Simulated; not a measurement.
# Rh8Sn4V4, r2SCAN: a self-consistent calculation at fixed positions

Program: an electronic-structure code (development build), plane waves with its own PAW datasets. The cell is strained, with displaced atoms. It was generated, and needn't be a real material.

## Input

Lengths are in Å, energies in eV and positions fractional. Keys for the starting density, mixing and convergence are left out.

```yaml
crystal:
  lattice:
    - [5.764817, -0.062059, 0.039265]
    - [-0.062059, 5.663082, 0.035943]
    - [0.049832, 0.045615, 7.220691]
  atoms:
    - { symbol: Rh, position: [0.99702, 0.506032, 0.004409] }
    - { symbol: Rh, position: [0.011074, 0.483126, 0.499404] }
    - { symbol: Rh, position: [0.532648, 0.991284, 0.978205] }
    - { symbol: Rh, position: [0.47792, 0.983282, 0.476726] }
    - { symbol: Sn, position: [0.274215, 0.249825, 0.27599] }
    - { symbol: Sn, position: [0.268838, 0.779166, 0.744277] }
    - { symbol: Sn, position: [0.736979, 0.736939, 0.249687] }
    - { symbol: Sn, position: [0.762683, 0.211974, 0.785606] }
    - { symbol: V, position: [0.223282, 0.22964, 0.742278] }
    - { symbol: V, position: [0.251668, 0.709915, 0.249636] }
    - { symbol: V, position: [0.732541, 0.749832, 0.731914] }
    - { symbol: V, position: [0.765769, 0.232459, 0.242403] }
    - { symbol: Rh, position: [0.002538, 0.034209, 0.011965] }
    - { symbol: Rh, position: [0.475081, 0.509445, 0.523925] }
    - { symbol: Rh, position: [0.499785, 0.461958, 0.002904] }
    - { symbol: Rh, position: [0.017469, 0.008808, 0.494165] }
kpoints:
  mp_grid: { grid: [3, 3, 3], shift: [0.5, 0.5, 0.0] }
magnetization:
  spin_polarized: false
scf:
  occupations: { method: fermi_dirac, width: 0.024 }
  lower_state_search: "off"
hamiltonian:
  pseudopotentials: { kind: paw }
  xc: r2scan
basis:
  ecutwfc: 500
```

## Result

- Free energy: -87147.2384 eV per cell, -5446.7024 eV per atom (its zero depends on the PAW datasets)
- Energy extrapolated to zero smearing: -87147.2203 eV per cell
- Valence electrons: 244
- k-points at the start of the run: 14
- Spin: not polarised

Electrons near each atom are the smooth valence density's integral over a sphere (radii in Å: Rh 1.40, Sn 1.40, V 1.40). The spheres may overlap, only waves up to 11 Å⁻¹ are summed, and the values aren't ionic charges.

| Atom | Electrons |
|---|---|
| Rh 1 | 16.47 |
| Rh 2 | 16.51 |
| Rh 3 | 16.78 |
| Rh 4 | 16.72 |
| Sn 5 | 12.85 |
| Sn 6 | 12.74 |
| Sn 7 | 12.59 |
| Sn 8 | 12.95 |
| V 9 | 12.44 |
| V 10 | 12.31 |
| V 11 | 12.27 |
| V 12 | 12.34 |
| Rh 13 | 16.66 |
| Rh 14 | 16.61 |
| Rh 15 | 16.50 |
| Rh 16 | 16.61 |

Long-wave Fourier components of the smooth valence density, as its integral over the cell times exp(-iG·r), in electrons:

| h k l | d, Å | Re | Im |
|---|---|---|---|
| 0 0 1 | 7.220 | -0.84 | -0.55 |
| 1 0 0 | 5.763 | -1.06 | -3.84 |
| 0 1 0 | 5.662 | 3.89 | -5.38 |
| 1 0 1 | 4.535 | 0.45 | 11.7 |
| 0 1 1 | 4.483 | -0.49 | -1.93 |
| 1 0 -1 | 4.474 | 0.52 | 15.4 |
| 0 1 -1 | 4.428 | 1.22 | -12.0 |
| 1 -1 0 | 4.084 | 0.61 | 13.3 |
| 1 1 0 | 3.995 | -0.57 | -5.21 |
| 0 0 2 | 3.610 | 23.1 | 3.72 |
| 1 -1 1 | 3.555 | -6.46 | 0.17 |
| 1 -1 -1 | 3.554 | -3.54 | -1.83 |
| 1 1 1 | 3.524 | 10.7 | 7.25 |
| 1 1 -1 | 3.468 | -1.65 | 6.37 |

This state isn't known to be the ground state.
